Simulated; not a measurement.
# Si4Nb4Ir4, PBE: a self-consistent calculation at fixed positions

Program: an electronic-structure code (development build), plane waves with its own PAW datasets. The cell is strained, with displaced atoms. It was generated, and needn't be a real material.

## Input

Lengths are in Å, energies in eV and positions fractional. Keys for the starting density, mixing and convergence are left out.

```yaml
crystal:
  lattice:
    - [6.653654, -0.046203, 0.12264]
    - [-0.027341, 3.911491, -0.061689]
    - [0.139169, -0.118297, 7.380563]
  atoms:
    - { symbol: Si, position: [0.746634, 0.302305, 0.354135] }
    - { symbol: Si, position: [0.805409, 0.693608, 0.836362] }
    - { symbol: Si, position: [0.231999, 0.185668, 0.120069] }
    - { symbol: Si, position: [0.212932, 0.70169, 0.627295] }
    - { symbol: Nb, position: [0.984031, 0.240246, 0.698796] }
    - { symbol: Nb, position: [0.51192, 0.811403, 0.212179] }
    - { symbol: Nb, position: [0.46335, 0.22006, 0.859728] }
    - { symbol: Nb, position: [0.035881, 0.719706, 0.305393] }
    - { symbol: Ir, position: [0.332733, 0.227724, 0.43699] }
    - { symbol: Ir, position: [0.143034, 0.700723, 0.954916] }
    - { symbol: Ir, position: [0.833044, 0.187289, 0.015298] }
    - { symbol: Ir, position: [0.641806, 0.791869, 0.518961] }
kpoints:
  mp_grid: { grid: [3, 5, 3], shift: [0.5, 0.5, 0.5] }
magnetization:
  spin_polarized: false
scf:
  occupations: { method: fermi_dirac }
  lower_state_search: "off"
hamiltonian:
  pseudopotentials: { kind: paw }
  xc: pbe
basis:
  ecutwfc: 420
```

## Result

- Free energy: -68498.1296 eV per cell, -5708.1775 eV per atom (its zero depends on the PAW datasets)
- Energy extrapolated to zero smearing: -68498.0016 eV per cell
- Valence electrons: 136
- k-points at the start of the run: 23
- Spin: not polarised

Electrons near each atom are the smooth valence density's integral over a sphere (radii in Å: Si 1.40, Nb 1.40, Ir 1.40). The spheres may overlap, only waves up to 11 Å⁻¹ are summed, and the values aren't ionic charges.

| Atom | Electrons |
|---|---|
| Si 1 | 3.90 |
| Si 2 | 4.17 |
| Si 3 | 4.26 |
| Si 4 | 3.90 |
| Nb 5 | 11.69 |
| Nb 6 | 11.51 |
| Nb 7 | 11.20 |
| Nb 8 | 11.37 |
| Ir 9 | 16.19 |
| Ir 10 | 16.40 |
| Ir 11 | 16.30 |
| Ir 12 | 16.17 |

Long-wave Fourier components of the smooth valence density, as the integral over the cell of the density times exp(-iG·r), in electrons:

| h k l | d, Å | Re | Im |
|---|---|---|---|
| 0 0 1 | 7.374 | 2.87 | -3.18 |
| 1 0 0 | 6.650 | 2.00 | -3.27 |
| 1 0 1 | 5.032 | 13.1 | 7.60 |
| 1 0 -1 | 4.850 | 17.5 | -6.14 |
| 0 1 0 | 3.910 | 8.57 | -0.57 |
| 0 0 2 | 3.687 | 18.4 | 14.2 |
| 0 1 -1 | 3.500 | -14.2 | -1.93 |
| 0 1 1 | 3.410 | 12.9 | -6.66 |
| 1 -1 0 | 3.390 | -7.70 | 5.54 |
| 1 1 0 | 3.351 | -8.47 | 7.18 |
| 2 0 0 | 3.325 | 7.31 | -2.11 |
| 1 0 2 | 3.276 | 9.95 | -0.07 |
| 1 0 -2 | 3.175 | -16.2 | 6.23 |
| 1 -1 1 | 3.135 | -28.1 | -1.06 |

This state isn't known to be the ground state.
